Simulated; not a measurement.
# Pt2Sn4, a composed functional: a self-consistent calculation at fixed positions

Program: an electronic-structure code (development build), plane waves with its own PAW datasets. The cell is a known structure type with other elements put in, at an estimated volume, with no exact symmetry. It was generated, and needn't be a real material.

## Input

Lengths are in Å, energies in eV and positions fractional. Keys for the starting density, mixing and convergence are left out.

```yaml
crystal:
  lattice:
    - [-6.64775595, 3.28552201, 3.28719273]
    - [3.3477517, 0.03410762, 3.30083255]
    - [3.35983568, 3.33541479, 0.02202364]
  atoms:
    - { symbol: Pt, position: [0.990592, 0.026526, 0.016448] }
    - { symbol: Pt, position: [0.496338, 0.50045, 0.496563] }
    - { symbol: Sn, position: [0.117377, 0.396543, 0.352894] }
    - { symbol: Sn, position: [0.618255, 0.891517, 0.866649] }
    - { symbol: Sn, position: [0.366764, 0.166422, 0.082427] }
    - { symbol: Sn, position: [0.873336, 0.624472, 0.642644] }
kpoints:
  mp_grid: { grid: [3, 5, 5], shift: [0.0, 0.5, 0.0] }
magnetization:
  spin_polarized: false
scf:
  occupations: { method: fermi_dirac, width: 0.0282 }
  lower_state_search: "off"
hamiltonian:
  pseudopotentials: { kind: paw }
  xc: { exchange: { pbe: 0.76, rpw86: 0.24 }, correlation: vwn5 }
basis:
  ecutwfc: 420
```

## Result

- Free energy: -49644.2269 eV per cell, -8274.0378 eV per atom (its zero depends on the PAW datasets)
- Energy extrapolated to zero smearing: -49644.2248 eV per cell
- Valence electrons: 92
- k-points at the start of the run: 38
- Spin: not polarised

Electrons near each atom are the smooth valence density's integral over a sphere (radii in Å: Pt 1.40, Sn 1.40). The spheres may overlap, only waves up to 11 Å⁻¹ are summed, and the values aren't ionic charges.

| Atom | Electrons |
|---|---|
| Pt 1 | 17.06 |
| Pt 2 | 17.03 |
| Sn 3 | 12.25 |
| Sn 4 | 12.24 |
| Sn 5 | 12.24 |
| Sn 6 | 12.25 |

Long-wave Fourier components of the smooth valence density, as its integral over the cell times exp(-iG·r), in electrons:

| h k l | d, Å | Re | Im |
|---|---|---|---|
| 1 0 0 | 7.630 | 0.40 | 0.30 |
| 1 -1 -1 | 4.041 | -1.57 | 4.09 |
| 0 0 1 | 4.000 | 3.02 | 0.62 |
| 0 1 0 | 3.970 | -2.43 | -3.54 |
| 0 1 1 | 3.861 | 25.5 | -3.25 |
| 1 0 -1 | 3.826 | 26.3 | 2.42 |
| 2 0 0 | 3.815 | 26.8 | 2.18 |
| 1 -1 0 | 3.808 | 25.8 | 3.48 |
| 2 -1 -1 | 3.339 | -12.3 | 0.82 |
| 1 0 1 | 3.314 | -11.0 | -4.35 |
| 1 1 0 | 3.292 | -11.4 | 1.97 |
| 1 1 1 | 3.053 | -1.53 | -3.38 |
| 2 0 -1 | 3.037 | 1.92 | 3.40 |
| 2 -1 0 | 3.031 | -2.32 | 0.45 |

This state isn't known to be the ground state.
